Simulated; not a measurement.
# Sb2Pb2Na4, PBE: a self-consistent calculation at fixed positions

Program: an electronic-structure code (development build), plane waves with its own PAW datasets. The cell is a known structure type with other elements put in, then strained and with its atoms displaced. It was generated, and needn't be a real material.

## Input

Lengths are in Å, energies in eV and positions fractional. Keys for the starting density, mixing and convergence are left out.

```yaml
crystal:
  lattice:
    - [5.131915, 3.877684, -0.233179]
    - [5.134799, -3.881223, -0.008525]
    - [0.15215, 0.173526, -6.265863]
  atoms:
    - { symbol: Sb, position: [0.198886, 0.788573, 0.743483] }
    - { symbol: Sb, position: [0.787289, 0.198291, 0.262991] }
    - { symbol: Pb, position: [0.49581, 0.490649, 0.998641] }
    - { symbol: Pb, position: [0.513017, 0.493812, 0.504001] }
    - { symbol: Na, position: [0.659504, 0.987216, 0.762052] }
    - { symbol: Na, position: [0.351937, 0.022641, 0.24316] }
    - { symbol: Na, position: [0.99092, 0.654786, 0.259186] }
    - { symbol: Na, position: [0.015544, 0.340819, 0.755354] }
kpoints:
  mp_grid: { grid: [3, 3, 3], shift: [0.5, 0.5, 0.5] }
magnetization:
  spin_polarized: false
scf:
  occupations: { method: cold, width: 0.2599 }
  lower_state_search: "off"
hamiltonian:
  pseudopotentials: { kind: paw }
  xc: pbe
basis:
  ecutwfc: 420
```

## Result

- Free energy: -42726.9217 eV per cell, -5340.8652 eV per atom (its zero depends on the PAW datasets)
- Energy extrapolated to zero smearing: -42726.9271 eV per cell
- Valence electrons: 94
- k-points at the start of the run: 14
- Spin: not polarised

Electrons near each atom are the smooth valence density's integral over a sphere (radii in Å: Sb 1.40, Pb 1.40, Na 1.40). The spheres may overlap, only waves up to 11 Å⁻¹ are summed, and the values aren't ionic charges.

| Atom | Electrons |
|---|---|
| Sb 1 | 13.13 |
| Sb 2 | 13.17 |
| Pb 3 | 12.11 |
| Pb 4 | 12.21 |
| Na 5 | 8.21 |
| Na 6 | 8.20 |
| Na 7 | 8.20 |
| Na 8 | 8.20 |

Long-wave Fourier components of the smooth valence density, as its integral over the cell times exp(-iG·r), in electrons:

| h k l | d, Å | Re | Im |
|---|---|---|---|
| 0 0 1 | 6.253 | -0.79 | 0.44 |
| 0 1 0 | 6.192 | -9.05 | -1.45 |
| 1 0 0 | 6.175 | -9.39 | 0.98 |
| 1 1 0 | 5.129 | 26.5 | 3.31 |
| 1 0 1 | 4.566 | 9.93 | -0.35 |
| 0 1 -1 | 4.436 | 11.7 | 0.68 |
| 0 1 1 | 4.364 | -10.4 | -1.40 |
| 1 0 -1 | 4.240 | -11.6 | -2.42 |
| 1 1 1 | 4.062 | -1.17 | 1.87 |
| 1 1 -1 | 3.876 | -2.47 | -0.19 |
| 1 -1 0 | 3.875 | -13.3 | -1.21 |
| 1 -1 1 | 3.381 | -13.0 | 2.04 |
| 1 -1 -1 | 3.213 | 14.6 | 0.50 |
| 1 2 0 | 3.131 | -24.5 | 0.53 |

This state isn't known to be the ground state.
